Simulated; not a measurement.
# Cd2Sb2Ca, a composed functional: a self-consistent calculation at fixed positions

Program: an electronic-structure code (development build), plane waves with its own PAW datasets. The cell is disordered. It was generated, and needn't be a real material.

## Input

Lengths are in Å, energies in eV and positions fractional. Keys for the starting density, mixing and convergence are left out.

```yaml
crystal:
  lattice:
    - [5.099569, 0.237586, -0.322873]
    - [0.139839, 5.486217, 0.151925]
    - [-0.740751, 0.083404, 5.26447]
  atoms:
    - { symbol: Cd, position: [0.259088, 0.818287, 0.316775] }
    - { symbol: Cd, position: [0.046329, 0.167918, 0.633979] }
    - { symbol: Sb, position: [0.541467, 0.420702, 0.67459] }
    - { symbol: Sb, position: [0.319616, 0.326449, 0.137486] }
    - { symbol: Ca, position: [0.677904, 0.8945, 0.958281] }
kpoints:
  mp_grid: { grid: [4, 4, 4], shift: [0.0, 0.0, 0.5] }
magnetization:
  spin_polarized: false
scf:
  occupations: { method: fermi_dirac, width: 0.0112 }
  lower_state_search: "off"
hamiltonian:
  pseudopotentials: { kind: paw }
  xc: { exchange: slater, correlation: vwn5 }
basis:
  ecutwfc: 420
```

## Result

- Free energy: -30682.6087 eV per cell, -6136.5217 eV per atom (its zero depends on the PAW datasets)
- Energy extrapolated to zero smearing: -30682.6077 eV per cell
- Valence electrons: 80
- k-points at the start of the run: 32
- Spin: not polarised

Electrons near each atom are the smooth valence density's integral over a sphere (radii in Å: Cd 1.40, Sb 1.40, Ca 1.40). The spheres may overlap, only waves up to 11 Å⁻¹ are summed, and the values aren't ionic charges.

| Atom | Electrons |
|---|---|
| Cd 1 | 18.80 |
| Cd 2 | 18.77 |
| Sb 3 | 13.21 |
| Sb 4 | 13.13 |
| Ca 5 | 8.43 |

Long-wave Fourier components of the smooth valence density, as its integral over the cell times exp(-iG·r), in electrons:

| h k l | d, Å | Re | Im |
|---|---|---|---|
| 0 1 0 | 5.468 | 5.46 | -11.5 |
| 0 0 1 | 5.201 | -8.62 | 0.77 |
| 1 0 0 | 4.995 | -4.76 | -22.9 |
| 1 0 -1 | 4.038 | 11.8 | 2.21 |
| 0 1 1 | 3.876 | 17.6 | -0.08 |
| 1 1 0 | 3.844 | 15.1 | -8.46 |
| 0 1 -1 | 3.670 | -20.3 | 6.59 |
| 1 -1 0 | 3.550 | 15.5 | 4.49 |
| 1 0 1 | 3.284 | -29.8 | 12.0 |
| 1 1 -1 | 3.283 | -27.8 | 16.2 |
| 1 -1 -1 | 3.215 | 10.0 | -14.4 |
| 1 1 1 | 2.930 | -12.0 | 18.7 |
| 0 2 0 | 2.734 | -13.6 | 17.1 |
| 1 -1 1 | 2.713 | -4.42 | 20.5 |

This state isn't known to be the ground state.
